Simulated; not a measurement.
# Pd2Se2, PBE +U: a self-consistent calculation at fixed positions

Program: an electronic-structure code (development build), plane waves with its own PAW datasets. The cell is a known structure type with other elements put in, at an estimated volume. It was generated, and needn't be a real material.

## Input

Lengths are in Å, energies in eV and positions fractional. Keys for the starting density, mixing and convergence are left out.

```yaml
crystal:
  lattice:
    - [5.43458008, 2.71729004, 2.71729004]
    - [2.71729004, 5.43458008, 2.71729004]
    - [2.71729004, 2.71729004, 5.43458008]
  atoms:
    - { symbol: Pd, position: [0.0, 0.0, 0.0], spin: 2.0 }
    - { symbol: Pd, position: [0.5, 0.5, 0.5], spin: 2.0 }
    - { symbol: Se, position: [0.25, 0.25, 0.25] }
    - { symbol: Se, position: [0.75, 0.75, 0.75] }
kpoints:
  mp_grid: { grid: [6, 6, 6], shift: [0.5, 0.5, 0.5] }
magnetization:
  spin_polarized: true
scf:
  occupations: { method: fermi_dirac }
hamiltonian:
  pseudopotentials: { kind: paw }
  xc: pbe
  hubbard:
    projectors: all-electron-ortho-atomic
    sites: [{ species: Pd, l: d, u_eff: 3.25 }]
basis:
  ecutwfc: 420
```

## Result

- Free energy: -24882.4629 eV per cell, -6220.6157 eV per atom (its zero depends on the PAW datasets)
- Energy extrapolated to zero smearing: -24882.4340 eV per cell
- Valence electrons: 68
- k-points at the start of the run: 28
- Spin: collinear, with every site's spin moment under 0.01 μB

Electrons near each atom are the smooth valence density's integral over a sphere (radii in Å: Pd 1.40, Se 1.40). The spheres may overlap, only waves up to 11 Å⁻¹ are summed, and the values aren't ionic charges.

| Atom | Electrons |
|---|---|
| Pd 1 | 17.22 |
| Pd 2 | 17.22 |
| Se 3 | 14.84 |
| Se 4 | 14.84 |

Long-wave Fourier components of the smooth valence density, as the integral over the cell of the density times exp(-iG·r), in electrons:

| h k l | d, Å | Re | Im |
|---|---|---|---|
| 0 1 1 | 3.138 | 1.92 | 0.00 |
| 1 0 1 | 3.138 | 1.92 | 0.00 |
| 1 1 0 | 3.138 | 1.92 | 0.00 |
| 2 2 2 | 3.138 | 1.92 | 0.00 |
| 1 1 2 | 2.717 | 41.6 | 0.00 |
| 1 2 1 | 2.717 | 41.6 | 0.00 |
| 2 1 1 | 2.717 | 41.6 | 0.00 |
| 0 1 -1 | 1.921 | 28.9 | 0.00 |
| 1 0 -1 | 1.921 | 28.9 | 0.00 |
| 1 -1 0 | 1.921 | 28.9 | 0.00 |
| 2 3 3 | 1.921 | 28.9 | 0.00 |
| 3 2 3 | 1.921 | 28.9 | 0.00 |
| 3 3 2 | 1.921 | 28.9 | 0.00 |
| 0 2 0 | 1.639 | -2.15 | 0.00 |

This state isn't known to be the ground state.
